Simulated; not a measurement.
# S8Pd2P2Na2, PBE: a self-consistent calculation at fixed positions

Program: an electronic-structure code (development build), plane waves with its own PAW datasets. The cell is a slab in vacuum. It was generated, and needn't be a real material.

## Input

Lengths are in Å, energies in eV and positions fractional. Keys for the starting density, mixing and convergence are left out.

```yaml
crystal:
  lattice:
    - [7.16329, 0.0, 0.0]
    - [0.022514, -7.180153, 0.0]
    - [0.0, 0.0, 13.297924]
  atoms:
    - { symbol: S, position: [0.036373, 0.442275, 0.152228] }
    - { symbol: S, position: [0.533571, 0.652588, 0.141507] }
    - { symbol: S, position: [0.3264, 0.170212, 0.147815] }
    - { symbol: S, position: [0.87196, 0.994976, 0.159824] }
    - { symbol: S, position: [0.556631, 0.662066, 0.411508] }
    - { symbol: S, position: [0.036828, 0.470041, 0.382197] }
    - { symbol: S, position: [0.855916, 0.970497, 0.408204] }
    - { symbol: S, position: [0.359755, 0.178316, 0.414543] }
    - { symbol: Pd, position: [0.214059, 0.295652, 0.268224] }
    - { symbol: Pd, position: [0.711527, 0.803532, 0.253416] }
    - { symbol: P, position: [0.214954, 0.3009, 0.04595] }
    - { symbol: P, position: [0.701068, 0.806627, 0.048883] }
    - { symbol: Na, position: [0.697525, 0.303066, 0.043577] }
    - { symbol: Na, position: [0.189188, 0.821118, 0.030346] }
kpoints:
  mp_grid: { grid: [3, 3, 1], shift: [0.5, 0.5, 0.0] }
magnetization:
  spin_polarized: false
scf:
  occupations: { method: fermi_dirac }
  lower_state_search: "off"
hamiltonian:
  pseudopotentials: { kind: paw }
  xc: pbe
basis:
  ecutwfc: 420
```

## Result

- Free energy: -25640.5669 eV per cell, -1831.4691 eV per atom (its zero depends on the PAW datasets)
- Energy extrapolated to zero smearing: -25640.3546 eV per cell
- Valence electrons: 112
- k-points at the start of the run: 5
- Spin: not polarised

Electrons near each atom are the smooth valence density's integral over a sphere (radii in Å: S 1.32, Pd 1.40, P 1.39, Na 1.40). The spheres may overlap, only waves up to 11 Å⁻¹ are summed, and the values aren't ionic charges.

| Atom | Electrons |
|---|---|
| S 1 | 5.42 |
| S 2 | 5.52 |
| S 3 | 6.14 |
| S 4 | 5.36 |
| S 5 | 4.82 |
| S 6 | 4.96 |
| S 7 | 4.81 |
| S 8 | 4.92 |
| Pd 9 | 17.84 |
| Pd 10 | 17.44 |
| P 11 | 5.11 |
| P 12 | 4.53 |
| Na 13 | 8.14 |
| Na 14 | 8.10 |

Long-wave Fourier components of the smooth valence density, as the integral over the cell of the density times exp(-iG·r), in electrons:

| h k l | d, Å | Re | Im |
|---|---|---|---|
| 0 0 1 | 13.298 | 17.8 | -73.6 |
| 0 1 0 | 7.180 | 1.17 | -2.88 |
| 1 0 0 | 7.163 | 1.10 | -0.18 |
| 0 0 2 | 6.649 | -10.0 | -8.26 |
| 0 1 1 | 6.318 | -1.62 | 0.35 |
| 0 1 -1 | 6.318 | 3.49 | 0.39 |
| 1 0 1 | 6.306 | 1.01 | -1.52 |
| 1 0 -1 | 6.306 | 0.08 | 1.71 |
| 1 1 0 | 5.079 | -31.9 | 1.74 |
| 1 -1 0 | 5.063 | 30.2 | 17.6 |
| 0 1 2 | 4.878 | 1.08 | -0.38 |
| 0 1 -2 | 4.878 | 0.61 | 2.00 |
| 1 0 2 | 4.873 | 0.22 | 0.31 |
| 1 0 -2 | 4.873 | -4.73 | -1.49 |

This state isn't known to be the ground state.
